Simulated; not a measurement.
# Ba2I2F, r2SCAN: a self-consistent calculation at fixed positions

Program: an electronic-structure code (development build), plane waves with its own PAW datasets. The cell is a crystal's, with a point defect. It was generated, and needn't be a real material.

## Input

Lengths are in Å, energies in eV and positions fractional. Keys for the starting density, mixing and convergence are left out.

```yaml
crystal:
  lattice:
    - [4.619119, 0.077029, 0.033991]
    - [0.077029, 4.635118, 0.069766]
    - [0.058151, 0.119354, 7.885675]
  atoms:
    - { symbol: Ba, position: [0.219404, 0.246416, 0.278531] }
    - { symbol: Ba, position: [0.787692, 0.741229, 0.822564] }
    - { symbol: I, position: [0.312845, 0.335385, 0.658171] }
    - { symbol: I, position: [0.725375, 0.714913, 0.33866] }
    - { symbol: F, position: [0.281149, 0.751824, 0.989885] }
kpoints:
  mp_grid: { grid: [4, 4, 3], shift: [0.0, 0.5, 0.0] }
magnetization:
  spin_polarized: false
scf:
  occupations: { method: fermi_dirac }
  lower_state_search: "off"
hamiltonian:
  pseudopotentials: { kind: paw }
  xc: r2scan
basis:
  ecutwfc: 500
```

## Result

- Free energy: -27802.8593 eV per cell, -5560.5719 eV per atom (its zero depends on the PAW datasets)
- Energy extrapolated to zero smearing: -27802.8113 eV per cell
- Valence electrons: 61
- k-points at the start of the run: 24
- Spin: not polarised

Electrons near each atom are the smooth valence density's integral over a sphere (radii in Å: Ba 1.40, I 1.40, F 0.96). The spheres may overlap, only waves up to 11 Å⁻¹ are summed, and the values aren't ionic charges.

| Atom | Electrons |
|---|---|
| Ba 1 | 7.42 |
| Ba 2 | 7.35 |
| I 3 | 15.24 |
| I 4 | 15.23 |
| F 5 | 6.69 |

Long-wave Fourier components of the smooth valence density, as its integral over the cell times exp(-iG·r), in electrons:

| h k l | d, Å | Re | Im |
|---|---|---|---|
| 0 0 1 | 7.882 | -7.74 | -0.48 |
| 0 1 0 | 4.632 | -9.94 | 7.93 |
| 1 0 0 | 4.617 | -5.95 | -5.53 |
| 0 1 1 | 4.046 | 14.1 | 5.45 |
| 1 0 1 | 4.008 | 13.8 | -5.56 |
| 1 0 -1 | 3.960 | -8.26 | -0.88 |
| 0 1 -1 | 3.942 | -4.34 | 12.1 |
| 0 0 2 | 3.941 | -12.2 | 6.42 |
| 1 1 0 | 3.325 | -19.0 | 3.49 |
| 1 -1 0 | 3.217 | 23.1 | 1.41 |
| 1 1 1 | 3.099 | 1.70 | 0.32 |
| 0 1 2 | 3.047 | -16.1 | 8.50 |
| 1 1 -1 | 3.030 | 24.3 | -6.81 |
| 1 0 2 | 3.018 | -18.3 | -2.04 |

This state isn't known to be the ground state.
